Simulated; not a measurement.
# Zr12In4, a composed functional: a self-consistent calculation at fixed positions

Program: an electronic-structure code (development build), plane waves with its own PAW datasets. The cell is a slab in vacuum. It was generated, and needn't be a real material.

## Input

Lengths are in Å, energies in eV and positions fractional. Keys for the starting density, mixing and convergence are left out.

```yaml
crystal:
  lattice:
    - [4.544026, 0.0, 0.0]
    - [0.005434, -4.523706, 0.0]
    - [0.0, 0.0, 33.10404106]
  atoms:
    - { symbol: Zr, position: [0.010535, 0.477032, 0.33016215] }
    - { symbol: Zr, position: [0.016484, 0.489625, 0.46345283] }
    - { symbol: Zr, position: [0.020636, 0.484129, 0.60092399] }
    - { symbol: Zr, position: [0.98537, 0.486895, 0.74323377] }
    - { symbol: Zr, position: [0.481848, 0.502402, 0.25676624] }
    - { symbol: Zr, position: [0.499531, 0.475808, 0.39134177] }
    - { symbol: Zr, position: [0.525881, 0.497214, 0.53903676] }
    - { symbol: Zr, position: [0.5371, 0.503442, 0.67167638] }
    - { symbol: Zr, position: [0.536581, 0.997207, 0.32959669] }
    - { symbol: Zr, position: [0.528562, 0.970312, 0.46800007] }
    - { symbol: Zr, position: [0.519208, 0.03199, 0.60398612] }
    - { symbol: Zr, position: [0.535358, 0.028528, 0.73952136] }
    - { symbol: In, position: [0.999631, 0.984565, 0.26038439] }
    - { symbol: In, position: [0.002829, 0.996147, 0.39375204] }
    - { symbol: In, position: [0.02893, 0.977907, 0.53688095] }
    - { symbol: In, position: [0.995928, 0.996508, 0.67050148] }
kpoints:
  mp_grid: { grid: [4, 4, 1], shift: [0.5, 0.0, 0.0] }
magnetization:
  spin_polarized: false
scf:
  occupations: { method: fermi_dirac }
  lower_state_search: "off"
hamiltonian:
  pseudopotentials: { kind: paw }
  xc: { exchange: r2scan, correlation: pbesol }
efield:
  axis: 3
  dipole_correction: true
basis:
  ecutwfc: 500
```

## Result

- Free energy: -72904.5497 eV per cell, -4556.5344 eV per atom (its zero depends on the PAW datasets)
- Energy extrapolated to zero smearing: -72904.2563 eV per cell
- Valence electrons: 196
- k-points at the start of the run: 8
- Spin: not polarised

Electrons near each atom are the smooth valence density's integral over a sphere (radii in Å: Zr 1.40, In 1.40). The spheres may overlap, only waves up to 11 Å⁻¹ are summed, and the values aren't ionic charges.

| Atom | Electrons |
|---|---|
| Zr 1 | 10.02 |
| Zr 2 | 9.91 |
| Zr 3 | 10.05 |
| Zr 4 | 9.89 |
| Zr 5 | 9.76 |
| Zr 6 | 10.04 |
| Zr 7 | 10.01 |
| Zr 8 | 9.97 |
| Zr 9 | 10.02 |
| Zr 10 | 9.92 |
| Zr 11 | 10.04 |
| Zr 12 | 9.92 |
| In 13 | 11.51 |
| In 14 | 11.64 |
| In 15 | 11.62 |
| In 16 | 11.60 |

Long-wave Fourier components of the smooth valence density, as its integral over the cell times exp(-iG·r), in electrons:

| h k l | d, Å | Re | Im |
|---|---|---|---|
| 0 0 1 | 33.104 | -112 | -0.50 |
| 0 0 2 | 16.552 | -18.6 | -0.66 |
| 0 0 3 | 11.035 | 36.2 | 2.40 |
| 0 0 4 | 8.276 | 13.3 | -3.03 |
| 0 0 5 | 6.621 | -13.1 | 3.76 |
| 0 0 6 | 5.517 | -16.8 | -5.91 |
| 0 0 7 | 4.729 | 5.54 | 6.18 |
| 1 0 0 | 4.544 | 6.76 | 5.38 |
| 0 1 0 | 4.524 | 5.81 | -3.22 |
| 1 0 1 | 4.502 | -8.09 | -3.12 |
| 1 0 -1 | 4.502 | 0.56 | -0.59 |
| 0 1 1 | 4.482 | -0.67 | 0.14 |
| 0 1 -1 | 4.482 | -6.39 | 1.98 |
| 1 0 2 | 4.382 | 0.21 | -2.52 |

This state isn't known to be the ground state.
